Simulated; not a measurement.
# Os2B4, r2SCAN: a self-consistent calculation at fixed positions

Program: an electronic-structure code (development build), plane waves with its own PAW datasets. The cell is strained, with displaced atoms. It was generated, and needn't be a real material.

## Input

Lengths are in Å, energies in eV and positions fractional. Keys for the starting density, mixing and convergence are left out.

```yaml
crystal:
  lattice:
    - [4.81358, -0.01995, -0.016214]
    - [-0.012232, 2.934999, 0.046403]
    - [-0.014178, 0.06618, 4.153617]
  atoms:
    - { symbol: Os, position: [0.248155, 0.29115, 0.141667] }
    - { symbol: Os, position: [0.774646, 0.750323, 0.870753] }
    - { symbol: B, position: [0.042742, 0.210279, 0.665411] }
    - { symbol: B, position: [0.442681, 0.241159, 0.609858] }
    - { symbol: B, position: [0.520039, 0.723329, 0.340714] }
    - { symbol: B, position: [0.972473, 0.70568, 0.389321] }
kpoints:
  mp_grid: { grid: [4, 6, 4], shift: [0.0, 0.0, 0.0] }
magnetization:
  spin_polarized: false
scf:
  occupations: { method: tetrahedron }
  lower_state_search: "off"
hamiltonian:
  pseudopotentials: { kind: paw }
  xc: r2scan
basis:
  ecutwfc: 500
```

## Result

- Free energy: -23421.1961 eV per cell, -3903.5327 eV per atom (its zero depends on the PAW datasets)
- Valence electrons: 44
- k-points at the start of the run: 52
- Spin: not polarised

Electrons near each atom are the smooth valence density's integral over a sphere (radii in Å: Os 1.40, B 1.15). The spheres may overlap, only waves up to 11 Å⁻¹ are summed, and the values aren't ionic charges.

| Atom | Electrons |
|---|---|
| Os 1 | 15.42 |
| Os 2 | 15.21 |
| B 3 | 3.37 |
| B 4 | 3.08 |
| B 5 | 3.25 |
| B 6 | 3.15 |

Long-wave Fourier components of the smooth valence density, as the integral over the cell of the density times exp(-iG·r), in electrons:

| h k l | d, Å | Re | Im |
|---|---|---|---|
| 1 0 0 | 4.813 | 2.15 | -0.83 |
| 0 0 1 | 4.152 | 10.3 | -0.57 |
| 1 0 -1 | 3.154 | 14.4 | -0.89 |
| 1 0 1 | 3.134 | -12.1 | 2.47 |
| 0 1 0 | 2.934 | -2.46 | 0.25 |
| 1 -1 0 | 2.514 | 15.3 | 0.79 |
| 1 1 0 | 2.496 | -15.0 | 2.77 |
| 0 1 1 | 2.433 | -8.81 | 2.59 |
| 2 0 0 | 2.407 | -10.4 | 2.24 |
| 0 1 -1 | 2.361 | 6.62 | -1.35 |
| 1 -1 -1 | 2.180 | 5.32 | 0.57 |
| 1 1 1 | 2.162 | -6.63 | 1.47 |
| 1 -1 1 | 2.122 | 8.75 | 0.77 |
| 1 1 -1 | 2.117 | -7.33 | 1.04 |

This state isn't known to be the ground state.
